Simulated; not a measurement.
# NBiCa3, PBE: a self-consistent calculation at fixed positions

Program: an electronic-structure code (development build), plane waves with its own PAW datasets. The cell is strained, with displaced atoms. It was generated, and needn't be a real material.

## Input

Lengths are in Å, energies in eV and positions fractional. Keys for the starting density, mixing and convergence are left out.

```yaml
crystal:
  lattice:
    - [5.020928, -0.04462, 0.0006]
    - [-0.04462, 5.067189, 0.020177]
    - [0.0006, 0.020177, 5.099098]
  atoms:
    - { symbol: "N", position: [0.497338, 0.509601, 0.5059], spin: 0.2 }
    - { symbol: Bi, position: [0.00345, 0.994797, 0.972282], spin: 0.2 }
    - { symbol: Ca, position: [0.985807, 0.474586, 0.490475], spin: 0.2 }
    - { symbol: Ca, position: [0.515229, 0.99139, 0.499887], spin: 0.2 }
    - { symbol: Ca, position: [0.51475, 0.476081, 0.962158], spin: 0.2 }
kpoints:
  mp_grid: { grid: [4, 4, 4], shift: [0.5, 0.0, 0.5] }
magnetization:
  spin_polarized: true
scf:
  occupations: { method: fermi_dirac, width: 0.028 }
hamiltonian:
  pseudopotentials: { kind: paw }
  xc: pbe
basis:
  ecutwfc: 420
total_charge: -1.0
```

## Result

- Free energy: -18226.7752 eV per cell, -3645.3550 eV per atom (its zero depends on the PAW datasets)
- Energy extrapolated to zero smearing: -18226.7720 eV per cell
- Valence electrons: 51
- k-points at the start of the run: 32
- Spin: collinear, with every site's spin moment under 0.01 μB

Electrons near each atom are the smooth valence density's integral over a sphere (radii in Å: N 1.02, Bi 1.40, Ca 1.40). The spheres may overlap, only waves up to 11 Å⁻¹ are summed, and the values aren't ionic charges.

| Atom | Electrons |
|---|---|
| N 1 | 4.71 |
| Bi 2 | 13.00 |
| Ca 3 | 8.56 |
| Ca 4 | 8.56 |
| Ca 5 | 8.58 |

Long-wave Fourier components of the smooth valence density, as its integral over the cell times exp(-iG·r), in electrons:

| h k l | d, Å | Re | Im |
|---|---|---|---|
| 0 0 1 | 5.099 | -0.94 | 3.62 |
| 0 1 0 | 5.066 | -0.41 | -1.32 |
| 1 0 0 | 5.020 | -0.52 | 1.83 |
| 0 1 1 | 3.608 | 7.19 | 0.14 |
| 1 -1 0 | 3.598 | 6.95 | -0.32 |
| 0 1 -1 | 3.580 | 6.92 | -0.56 |
| 1 0 1 | 3.578 | 7.04 | -1.15 |
| 1 0 -1 | 3.577 | 7.19 | -0.33 |
| 1 1 0 | 3.535 | 7.14 | -1.02 |
| 1 -1 -1 | 2.947 | 19.9 | -6.25 |
| 1 -1 1 | 2.932 | 20.6 | -0.14 |
| 1 1 1 | 2.913 | 19.9 | 4.72 |
| 1 1 -1 | 2.897 | 20.2 | -1.38 |
| 0 0 2 | 2.550 | 23.0 | 4.75 |

This state isn't known to be the ground state.
